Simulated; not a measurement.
# CdRh, PBE with spin-orbit coupling: a self-consistent calculation at fixed positions

Program: an electronic-structure code (development build), plane waves with its own PAW datasets. The cell is a known structure type with other elements put in, at an estimated volume. It was generated, and needn't be a real material.

## Input

Lengths are in Å, energies in eV and positions fractional. Keys for the starting density, mixing and convergence are left out.

```yaml
crystal:
  lattice:
    - [0.0, 2.48942649, 2.48942649]
    - [2.48942649, 0.0, 2.48942649]
    - [2.48942649, 2.48942649, 0.0]
  atoms:
    - { symbol: Cd, position: [0.0, 0.0, 0.0] }
    - { symbol: Rh, position: [0.5, 0.5, 0.5], spin: 1, spin_axis: [0.70711, 0.70711, 0.0] }
kpoints:
  mp_grid: { grid: [6, 6, 6], shift: [0.0, 0.0, 0.0] }
magnetization:
  noncollinear: true
  spin_orbit: true
scf:
  occupations: { method: fermi_dirac }
hamiltonian:
  pseudopotentials: { kind: paw_fr }
  xc: pbe
basis:
  ecutwfc: 420
```

## Result

- Free energy: -14660.0725 eV per cell, -7330.0362 eV per atom (its zero depends on the PAW datasets)
- Energy extrapolated to zero smearing: -14660.0380 eV per cell
- Valence electrons: 37
- k-points at the start of the run: 46
- Spin: spinor wavefunctions, with every site's spin moment under 0.01 μB

Electrons near each atom are the smooth valence density's integral over a sphere (radii in Å: Cd 1.40, Rh 1.40). The spheres may overlap, only waves up to 11 Å⁻¹ are summed, and the values aren't ionic charges.

| Atom | Electrons |
|---|---|
| Cd 1 | 19.39 |
| Rh 2 | 16.56 |

Long-wave Fourier components of the smooth valence density, as its integral over the cell times exp(-iG·r), in electrons:

| h k l | d, Å | Re | Im |
|---|---|---|---|
| 0 0 1 | 2.874 | 2.69 | 0.00 |
| 0 1 0 | 2.874 | 2.69 | 0.00 |
| 1 0 0 | 2.874 | 2.69 | 0.00 |
| 1 1 1 | 2.874 | 2.69 | 0.00 |
| 0 1 1 | 2.489 | 20.5 | 0.00 |
| 1 0 1 | 2.489 | 20.5 | 0.00 |
| 1 1 0 | 2.489 | 20.5 | 0.00 |
| 0 1 -1 | 1.760 | 13.1 | 0.00 |
| 1 0 -1 | 1.760 | 13.1 | 0.00 |
| 1 1 2 | 1.760 | 13.1 | 0.00 |
| 1 2 1 | 1.760 | 13.1 | 0.00 |
| 1 -1 0 | 1.760 | 13.1 | 0.00 |
| 2 1 1 | 1.760 | 13.1 | 0.00 |
| 0 1 2 | 1.501 | 2.04 | 0.00 |

This state isn't known to be the ground state.
